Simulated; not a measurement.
# Bi2IO4Lu5S4, r2SCAN: a self-consistent calculation at fixed positions

Program: an electronic-structure code (development build), plane waves with its own PAW datasets. The cell is a stack of two films. It was generated, and needn't be a real material.

## Input

Lengths are in Å, energies in eV and positions fractional. Keys for the starting density, mixing and convergence are left out.

```yaml
crystal:
  lattice:
    - [3.748917, -0.018181, -0.005541]
    - [0.018181, -3.776255, -0.027823]
    - [-0.03016, 0.151449, 20.108673]
  atoms:
    - { symbol: Bi, position: [0.629411, 0.453203, 0.17113] }
    - { symbol: Bi, position: [0.626765, 0.42961, 0.411489] }
    - { symbol: I, position: [0.13083, 0.962032, 0.057315] }
    - { symbol: O, position: [0.113422, 0.470782, 0.223297] }
    - { symbol: O, position: [0.578139, 0.917207, 0.216824] }
    - { symbol: O, position: [0.103243, 0.467742, 0.361547] }
    - { symbol: O, position: [0.637767, 0.946297, 0.358696] }
    - { symbol: Lu, position: [0.113811, 0.915949, 0.294387] }
    - { symbol: S, position: [0.519835, 0.32681, 0.543115] }
    - { symbol: S, position: [0.001857, 0.829325, 0.66826] }
    - { symbol: S, position: [0.502167, 0.334381, 0.79436] }
    - { symbol: S, position: [0.981264, 0.865622, 0.903073] }
    - { symbol: Lu, position: [0.023341, 0.797655, 0.539244] }
    - { symbol: Lu, position: [0.481713, 0.341036, 0.670711] }
    - { symbol: Lu, position: [0.014985, 0.798925, 0.782688] }
    - { symbol: Lu, position: [0.512924, 0.29098, 0.91584] }
kpoints:
  mp_grid: { grid: [5, 5, 1], shift: [0.5, 0.0, 0.0] }
magnetization:
  spin_polarized: false
scf:
  occupations: { method: fermi_dirac, width: 0.05 }
  lower_state_search: "off"
hamiltonian:
  pseudopotentials: { kind: paw }
  xc: r2scan
basis:
  ecutwfc: 500
```

## Result

- Free energy: -111983.1594 eV per cell, -6998.9475 eV per atom (its zero depends on the PAW datasets)
- Energy extrapolated to zero smearing: -111983.1449 eV per cell
- Valence electrons: 220
- k-points at the start of the run: 13
- Spin: not polarised

Electrons near each atom are the smooth valence density's integral over a sphere (radii in Å: Bi 1.40, I 1.40, O 0.95, Lu 1.40, S 1.32). The spheres may overlap, only waves up to 11 Å⁻¹ are summed, and the values aren't ionic charges.

| Atom | Electrons |
|---|---|
| Bi 1 | 13.04 |
| Bi 2 | 13.06 |
| I 3 | 15.17 |
| O 4 | 5.82 |
| O 5 | 5.83 |
| O 6 | 5.84 |
| O 7 | 5.82 |
| Lu 8 | 23.04 |
| S 9 | 5.69 |
| S 10 | 5.81 |
| S 11 | 5.78 |
| S 12 | 5.73 |
| Lu 13 | 23.04 |
| Lu 14 | 23.21 |
| Lu 15 | 23.38 |
| Lu 16 | 23.06 |

Long-wave Fourier components of the smooth valence density, as its integral over the cell times exp(-iG·r), in electrons:

| h k l | d, Å | Re | Im |
|---|---|---|---|
| 0 0 1 | 20.107 | -13.5 | 8.83 |
| 0 0 2 | 10.053 | -25.8 | 9.50 |
| 0 0 3 | 6.702 | 5.23 | 17.0 |
| 0 0 4 | 5.027 | 2.41 | -6.77 |
| 0 0 5 | 4.021 | -17.1 | 16.5 |
| 0 1 0 | 3.776 | 6.58 | 9.50 |
| 1 0 0 | 3.749 | 9.55 | -12.2 |
| 0 1 -1 | 3.721 | -0.04 | -6.60 |
| 0 1 1 | 3.701 | 16.7 | -28.0 |
| 1 0 -1 | 3.687 | -10.2 | 6.73 |
| 1 0 1 | 3.683 | -15.4 | -12.7 |
| 0 1 -2 | 3.552 | -2.94 | -15.1 |
| 0 1 2 | 3.518 | 1.20 | -4.02 |
| 1 0 -2 | 3.516 | -1.39 | 4.16 |

This state isn't known to be the ground state.
